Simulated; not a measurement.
# H2Al2Sr, PBE: a self-consistent calculation at fixed positions

Program: an electronic-structure code (development build), plane waves with its own PAW datasets. The cell is strained, with displaced atoms. It was generated, and needn't be a real material.

## Input

Lengths are in Å, energies in eV and positions fractional. Keys for the starting density, mixing and convergence are left out.

```yaml
crystal:
  lattice:
    - [2.251165, 3.842858, 0.045603]
    - [-2.231689, 3.831614, 0.000263]
    - [0.047304, 0.027628, 4.638883]
  atoms:
    - { symbol: H, position: [0.318181, 0.359641, 0.099845] }
    - { symbol: H, position: [0.68631, 0.665588, 0.907072] }
    - { symbol: Al, position: [0.319925, 0.34646, 0.480502] }
    - { symbol: Al, position: [0.65979, 0.658812, 0.516663] }
    - { symbol: Sr, position: [0.016423, 0.980433, 0.994898] }
kpoints:
  mp_grid: { grid: [5, 5, 4], shift: [0.5, 0.5, 0.5] }
magnetization:
  spin_polarized: false
scf:
  occupations: { method: fermi_dirac }
  lower_state_search: "off"
hamiltonian:
  pseudopotentials: { kind: paw }
  xc: pbe
basis:
  ecutwfc: 420
```

## Result

- Free energy: -4652.3132 eV per cell, -930.4626 eV per atom (its zero depends on the PAW datasets)
- Energy extrapolated to zero smearing: -4652.3073 eV per cell
- Valence electrons: 18
- k-points at the start of the run: 50
- Spin: not polarised

Electrons near each atom are the smooth valence density's integral over a sphere (radii in Å: H 0.66, Al 1.40, Sr 1.40). The spheres may overlap, only waves up to 11 Å⁻¹ are summed, and the values aren't ionic charges.

| Atom | Electrons |
|---|---|
| H 1 | 0.66 |
| H 2 | 0.65 |
| Al 3 | 2.24 |
| Al 4 | 2.21 |
| Sr 5 | 8.05 |

Long-wave Fourier components of the smooth valence density, as its integral over the cell times exp(-iG·r), in electrons:

| h k l | d, Å | Re | Im |
|---|---|---|---|
| 0 0 1 | 4.638 | 5.11 | 0.16 |
| 1 0 0 | 3.878 | 4.18 | -0.69 |
| 0 1 0 | 3.862 | 3.70 | 0.84 |
| 1 1 0 | 3.837 | 4.05 | 0.16 |
| 1 0 1 | 3.010 | 3.73 | -0.26 |
| 0 1 -1 | 2.985 | 5.25 | 0.40 |
| 1 1 1 | 2.974 | 5.23 | 0.27 |
| 0 1 1 | 2.951 | 3.52 | 0.83 |
| 1 0 -1 | 2.941 | 5.30 | -0.56 |
| 1 1 -1 | 2.939 | 3.46 | 0.04 |
| 0 0 2 | 2.319 | 3.80 | 0.18 |
| 1 -1 0 | 2.241 | 3.82 | -0.59 |
| 2 1 0 | 2.226 | 3.81 | -0.38 |
| 1 2 0 | 2.217 | 3.76 | 0.21 |

This state isn't known to be the ground state.
